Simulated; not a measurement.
# P2F2I2, PBE0: a self-consistent calculation at fixed positions

Program: an electronic-structure code (development build), plane waves with its own PAW datasets. The cell is a known structure type with other elements put in, at an estimated volume. It was generated, and needn't be a real material.

## Input

Lengths are in Å, energies in eV and positions fractional. Keys for the starting density, mixing and convergence are left out.

```yaml
crystal:
  lattice:
    - [4.14086, 0.0, 0.0]
    - [0.0, 4.14086, 0.0]
    - [0.0, 0.0, 7.299658]
  atoms:
    - { symbol: P, position: [0.0, 0.5, 0.208] }
    - { symbol: P, position: [0.5, 0.0, 0.792] }
    - { symbol: F, position: [0.0, 0.5, 0.65] }
    - { symbol: F, position: [0.5, 0.0, 0.35] }
    - { symbol: I, position: [0.0, 0.0, 0.0] }
    - { symbol: I, position: [0.5, 0.5, 0.0] }
kpoints:
  mp_grid: { grid: [3, 3, 2], shift: [0, 0, 0] }
magnetization:
  spin_polarized: false
scf:
  occupations: { method: cold, width: 0.018 }
hamiltonian:
  pseudopotentials: { kind: paw }
  xc: pbe0
basis:
  ecutwfc: 420
```

## Result

The hybrid ran on the mesh above. Its free energy and density were then corrected to a 4×4×3 mesh, by adding the change that a PBE run showed between the two meshes.

- Free energy: -18149.0695 eV per cell, -3024.8449 eV per atom (its zero depends on the PAW datasets)
- Valence electrons: 58
- k-points at the start of the run: 6
- Spin: not polarised

Electrons near each atom are the smooth valence density's integral over a sphere (radii in Å: P 1.39, F 0.96, I 1.40). The spheres may overlap, only waves up to 11 Å⁻¹ are summed, and the values aren't ionic charges.

| Atom | Electrons |
|---|---|
| P 1 | 4.23 |
| P 2 | 4.23 |
| F 3 | 6.60 |
| F 4 | 6.60 |
| I 5 | 15.35 |
| I 6 | 15.35 |

Long-wave Fourier components of the smooth valence density, as its integral over the cell times exp(-iG·r), in electrons:

| h k l | d, Å | Re | Im |
|---|---|---|---|
| 0 0 1 | 7.300 | 24.3 | 0.00 |
| 0 0 2 | 3.650 | 15.7 | 0.00 |
| 0 1 1 | 3.602 | 0.00 | -5.50 |
| 0 1 -1 | 3.602 | 0.00 | 5.50 |
| 1 0 1 | 3.602 | 0.00 | 5.50 |
| 1 0 -1 | 3.602 | 0.00 | -5.50 |
| 1 1 0 | 2.928 | 5.65 | 0.00 |
| 1 -1 0 | 2.928 | 5.65 | 0.00 |
| 0 1 2 | 2.738 | 0.00 | 11.6 |
| 0 1 -2 | 2.738 | 0.00 | -11.6 |
| 1 0 2 | 2.738 | 0.00 | -11.6 |
| 1 0 -2 | 2.738 | 0.00 | 11.6 |
| 1 1 1 | 2.718 | 23.7 | 0.00 |
| 1 1 -1 | 2.718 | 23.7 | 0.00 |

This state isn't known to be the ground state.
